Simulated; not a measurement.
# CsSbF6, r2SCAN: a self-consistent calculation at fixed positions

Program: an electronic-structure code (development build), plane waves with its own PAW datasets. The cell is strained, with displaced atoms. It was generated, and needn't be a real material.

## Input

Lengths are in Å, energies in eV and positions fractional. Keys for the starting density, mixing and convergence are left out.

```yaml
crystal:
  lattice:
    - [3.8113, 2.211812, 2.659443]
    - [-3.9157, 2.296334, 2.73924]
    - [0.020998, -4.480354, 2.676313]
  atoms:
    - { symbol: Cs, position: [0.498068, 0.504794, 0.488773] }
    - { symbol: Sb, position: [0.976347, 0.988359, 0.981887] }
    - { symbol: F, position: [0.249948, 0.273471, 0.895943] }
    - { symbol: F, position: [0.938894, 0.175201, 0.329236] }
    - { symbol: F, position: [0.265393, 0.910623, 0.202374] }
    - { symbol: F, position: [0.825083, 0.71179, 0.08719] }
    - { symbol: F, position: [0.083658, 0.772837, 0.689208] }
    - { symbol: F, position: [0.711456, 0.063746, 0.767056] }
kpoints:
  mp_grid: { grid: [4, 4, 4], shift: [0.5, 0.5, 0.5] }
magnetization:
  spin_polarized: false
scf:
  occupations: { method: fermi_dirac }
  lower_state_search: "off"
hamiltonian:
  pseudopotentials: { kind: paw }
  xc: r2scan
basis:
  ecutwfc: 500
```

## Result

- Free energy: -17047.1420 eV per cell, -2130.8927 eV per atom (its zero depends on the PAW datasets)
- Energy extrapolated to zero smearing: -17047.1420 eV per cell
- Valence electrons: 66
- k-points at the start of the run: 32
- Spin: not polarised

Electrons near each atom are the smooth valence density's integral over a sphere (radii in Å: Cs 1.40, Sb 1.40, F 0.96). The spheres may overlap, only waves up to 11 Å⁻¹ are summed, and the values aren't ionic charges.

| Atom | Electrons |
|---|---|
| Cs 1 | 6.69 |
| Sb 2 | 14.42 |
| F 3 | 6.69 |
| F 4 | 6.72 |
| F 5 | 6.78 |
| F 6 | 6.86 |
| F 7 | 6.74 |
| F 8 | 6.82 |

Long-wave Fourier components of the smooth valence density, as its integral over the cell times exp(-iG·r), in electrons:

| h k l | d, Å | Re | Im |
|---|---|---|---|
| 0 1 0 | 5.240 | 18.6 | 2.51 |
| 0 0 1 | 5.154 | 13.4 | 2.00 |
| 1 0 0 | 5.092 | 18.1 | -0.22 |
| 0 1 -1 | 3.918 | 11.5 | 1.27 |
| 1 -1 0 | 3.862 | 16.2 | -1.74 |
| 1 0 -1 | 3.845 | 12.2 | 1.08 |
| 1 1 0 | 3.472 | 13.3 | 5.49 |
| 0 1 1 | 3.471 | 13.6 | 2.42 |
| 1 0 1 | 3.434 | 10.1 | -0.86 |
| 1 1 -1 | 3.115 | 11.5 | 4.82 |
| 1 -1 1 | 3.096 | 11.3 | -3.94 |
| 1 -1 -1 | 3.086 | 14.1 | -3.00 |
| 1 1 1 | 2.691 | -21.5 | 1.07 |
| 0 2 0 | 2.620 | -1.62 | -1.56 |

This state isn't known to be the ground state.
